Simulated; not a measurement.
# Cu2O4Li2, PBE +U: a self-consistent calculation at fixed positions

Program: an electronic-structure code (development build), plane waves with its own PAW datasets. The cell is a known structure type with other elements put in, at an estimated volume. It was generated, and needn't be a real material.

## Input

Lengths are in Å, energies in eV and positions fractional. Keys for the starting density, mixing and convergence are left out.

```yaml
crystal:
  lattice:
    - [1.42632289, 2.47047124, 0.0]
    - [4.2789707, -2.47047124, 0.0]
    - [-1.4263239, 0.82349008, 4.95110695]
  atoms:
    - { symbol: Cu, position: [0.0, 0.5, 0.5], spin: 1, spin_axis: [-0.02088, 0.52846, 0.8487] }
    - { symbol: Cu, position: [0.5, 0.0, 0.5], spin: 1, spin_axis: [0.4681, 0.24614, -0.8487] }
    - { symbol: O, position: [0.0, 0.2418, 0.7254] }
    - { symbol: O, position: [0.5, 0.7418, 0.7254] }
    - { symbol: O, position: [0.0, 0.7582, 0.2746] }
    - { symbol: O, position: [0.5, 0.2582, 0.2746] }
    - { symbol: Li, position: [0.0, 0.0, 0.0] }
    - { symbol: Li, position: [0.5, 0.5, 0.0] }
kpoints:
  mp_grid: { grid: [6, 4, 4], shift: [0.0, 0.0, 0.0] }
magnetization:
  noncollinear: true
  spin_orbit: false
scf:
  occupations: { method: fermi_dirac }
hamiltonian:
  pseudopotentials: { kind: paw }
  xc: pbe
  hubbard:
    projectors: all-electron-ortho-atomic
    sites: [{ species: Cu, l: d, u: 7.4, j: 0.62 }]
total_charge: -1
basis:
  ecutwfc: 420
```

## Result

- Free energy: -15914.9239 eV per cell, -1989.3655 eV per atom (its zero depends on the PAW datasets)
- Energy extrapolated to zero smearing: -15914.8890 eV per cell
- Valence electrons: 69
- k-points at the start of the run: 52
- Spin: spinor wavefunctions
- Total spin moment of the cell: about (1.2, 0.3, -2.7) μB

Electrons near each atom are the smooth valence density's integral over a sphere (radii in Å: Cu 1.40, O 0.95, Li 1.40). The spheres may overlap, only waves up to 11 Å⁻¹ are summed, and the values aren't ionic charges. The spin moments are the program's own, under a smooth weight round each atom that overlaps its neighbours', so an atom can show some of a neighbour's spin and they needn't add up to the total.

| Atom | Electrons | Spin moment (x, y, z), μB |
|---|---|---|
| Cu 1 | 19.50 | 0.32, 0.08, -0.71 |
| Cu 2 | 19.50 | 0.32, 0.08, -0.71 |
| O 3 | 5.73 | 0.17, 0.04, -0.38 |
| O 4 | 5.73 | 0.17, 0.04, -0.38 |
| O 5 | 5.73 | 0.17, 0.04, -0.38 |
| O 6 | 5.73 | 0.17, 0.04, -0.38 |
| Li 7 | 3.32 | 0.03, 0.01, -0.06 |
| Li 8 | 3.32 | 0.03, 0.01, -0.06 |

Eigenvalues of the Hubbard occupation matrices (spin and orbital together):

- Cu 1 3d: 0.48 0.85 0.99 1.00 1.00 1.00 1.00 1.00 1.00 1.00
- Cu 2 3d: 0.48 0.85 0.99 1.00 1.00 1.00 1.00 1.00 1.00 1.00

Long-wave Fourier components of the smooth valence density, as its integral over the cell times exp(-iG·r), in electrons:

| h k l | d, Å | Re | Im |
|---|---|---|---|
| 0 0 1 | 4.951 | -32.4 | 0.00 |
| 0 0 2 | 2.476 | 14.8 | 0.00 |
| 1 -1 0 | 2.437 | -21.9 | 0.00 |
| 0 2 -1 | 2.437 | -21.9 | 0.00 |
| 1 1 0 | 2.437 | -22.0 | 0.00 |
| 1 -1 1 | 2.344 | 14.1 | 0.00 |
| 0 2 0 | 2.344 | 14.1 | 0.00 |
| 1 1 -1 | 2.344 | 14.1 | 0.00 |
| 1 -1 -1 | 2.057 | 38.5 | 0.00 |
| 0 2 -2 | 2.057 | 38.5 | 0.00 |
| 1 1 1 | 2.057 | 38.7 | 0.00 |
| 1 -1 2 | 1.899 | -16.2 | 0.00 |
| 0 2 1 | 1.899 | -16.2 | 0.00 |
| 1 1 -2 | 1.899 | -16.1 | 0.00 |

This state isn't known to be the ground state.
